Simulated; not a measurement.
# ZrCs2Cl6, BLYP: a self-consistent calculation at fixed positions

Program: an electronic-structure code (development build), plane waves with its own PAW datasets. The cell is a known structure type with other elements put in, at an estimated volume. It was generated, and needn't be a real material.

## Input

Lengths are in Å, energies in eV and positions fractional. Keys for the starting density, mixing and convergence are left out.

```yaml
crystal:
  lattice:
    - [0.0, 5.038991, 5.038991]
    - [5.038991, 0.0, 5.038991]
    - [5.038991, 5.038991, 0.0]
  atoms:
    - { symbol: Zr, position: [0.0, 0.0, 0.0] }
    - { symbol: Cs, position: [0.25, 0.25, 0.25] }
    - { symbol: Cs, position: [0.75, 0.75, 0.75] }
    - { symbol: Cl, position: [0.76, 0.24, 0.24] }
    - { symbol: Cl, position: [0.24, 0.76, 0.24] }
    - { symbol: Cl, position: [0.24, 0.76, 0.76] }
    - { symbol: Cl, position: [0.76, 0.24, 0.76] }
    - { symbol: Cl, position: [0.24, 0.24, 0.76] }
    - { symbol: Cl, position: [0.76, 0.76, 0.24] }
kpoints:
  mp_grid: { grid: [3, 3, 3], shift: [0.0, 0.0, 0.0] }
magnetization:
  spin_polarized: false
scf:
  occupations: { method: gaussian, width: 0.0209 }
  lower_state_search: "off"
hamiltonian:
  pseudopotentials: { kind: paw }
  xc: blyp
basis:
  ecutwfc: 420
```

## Result

- Free energy: -22100.6199 eV per cell, -2455.6244 eV per atom (its zero depends on the PAW datasets)
- Energy extrapolated to zero smearing: -22100.6199 eV per cell
- Valence electrons: 72
- k-points at the start of the run: 4
- Spin: not polarised

Electrons near each atom are the smooth valence density's integral over a sphere (radii in Å: Zr 1.40, Cs 1.40, Cl 1.28). The spheres may overlap, only waves up to 11 Å⁻¹ are summed, and the values aren't ionic charges.

| Atom | Electrons |
|---|---|
| Zr 1 | 10.15 |
| Cs 2 | 6.70 |
| Cs 3 | 6.70 |
| Cl 4 | 6.29 |
| Cl 5 | 6.29 |
| Cl 6 | 6.29 |
| Cl 7 | 6.29 |
| Cl 8 | 6.29 |
| Cl 9 | 6.29 |

Long-wave Fourier components of the smooth valence density, as its integral over the cell times exp(-iG·r), in electrons:

| h k l | d, Å | Re | Im |
|---|---|---|---|
| 0 0 1 | 5.819 | 11.6 | 0.00 |
| 0 1 0 | 5.819 | 11.6 | 0.00 |
| 1 0 0 | 5.819 | 11.6 | 0.00 |
| 1 1 1 | 5.819 | 11.6 | 0.00 |
| 0 1 1 | 5.039 | 8.33 | 0.00 |
| 1 0 1 | 5.039 | 8.33 | 0.00 |
| 1 1 0 | 5.039 | 8.33 | 0.00 |
| 0 1 -1 | 3.563 | 6.40 | 0.00 |
| 1 0 -1 | 3.563 | 6.40 | 0.00 |
| 1 1 2 | 3.563 | 6.40 | 0.00 |
| 1 2 1 | 3.563 | 6.40 | 0.00 |
| 1 -1 0 | 3.563 | 6.40 | 0.00 |
| 2 1 1 | 3.563 | 6.40 | 0.00 |
| 0 1 2 | 3.039 | 5.42 | 0.00 |

This state isn't known to be the ground state.
